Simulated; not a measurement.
# SrTi, r2SCAN: a self-consistent calculation at fixed positions

Program: an electronic-structure code (development build), plane waves with its own PAW datasets. The system is an isolated atom, molecule or cluster in a periodic box.

## Input

Lengths are in Å, energies in eV and positions fractional. Keys for the starting density, mixing and convergence are left out.

```yaml
crystal:
  lattice:
    - [12.750741, 0.0, 0.0]
    - [0.0, 11.669223, 0.0]
    - [0.0, 0.0, 11.170174]
  atoms:
    - { symbol: Sr, position: [0.815839, 0.145713, 0.887632] }
    - { symbol: Ti, position: [0.704647, 0.867849, 0.032634] }
kpoints:
  mp_grid: { grid: [1, 1, 1], shift: [0.0, 0.0, 0.0] }
magnetization:
  spin_polarized: false
scf:
  occupations: { method: gaussian, width: 0.0919 }
  lower_state_search: "off"
hamiltonian:
  pseudopotentials: { kind: paw }
  xc: r2scan
basis:
  ecutwfc: 500
```

## Result

- Free energy: -6051.4933 eV per cell, -3025.7466 eV per atom (its zero depends on the PAW datasets)
- Energy extrapolated to zero smearing: -6051.4418 eV per cell
- Valence electrons: 22
- k-points at the start of the run: 1
- Spin: not polarised

Electrons near each atom are the smooth valence density's integral over a sphere (radii in Å: Sr 1.40, Ti 1.40). The spheres may overlap, only waves up to 11 Å⁻¹ are summed, and the values aren't ionic charges.

| Atom | Electrons |
|---|---|
| Sr 1 | 7.87 |
| Ti 2 | 10.36 |

Long-wave Fourier components of the smooth valence density, as its integral over the cell times exp(-iG·r), in electrons:

| h k l | d, Å | Re | Im |
|---|---|---|---|
| 1 0 0 | 12.751 | 0.46 | 19.6 |
| 0 1 0 | 11.669 | 13.4 | 1.31 |
| 0 0 1 | 11.170 | 18.1 | 3.56 |
| 1 1 0 | 8.608 | -1.68 | 6.99 |
| 1 -1 0 | 8.608 | 1.60 | 17.1 |
| 1 0 1 | 8.402 | -3.35 | 19.2 |
| 1 0 -1 | 8.402 | 2.51 | 13.5 |
| 0 1 1 | 8.069 | 17.2 | 4.65 |
| 0 1 -1 | 8.069 | 5.25 | 1.06 |
| 1 1 1 | 6.819 | -3.66 | 13.0 |
| 1 1 -1 | 6.819 | -3.20 | -0.82 |
| 1 -1 1 | 6.819 | -0.30 | 10.6 |
| 1 -1 -1 | 6.819 | 5.15 | 17.8 |
| 2 0 0 | 6.375 | -14.1 | 0.18 |

This state isn't known to be the ground state.
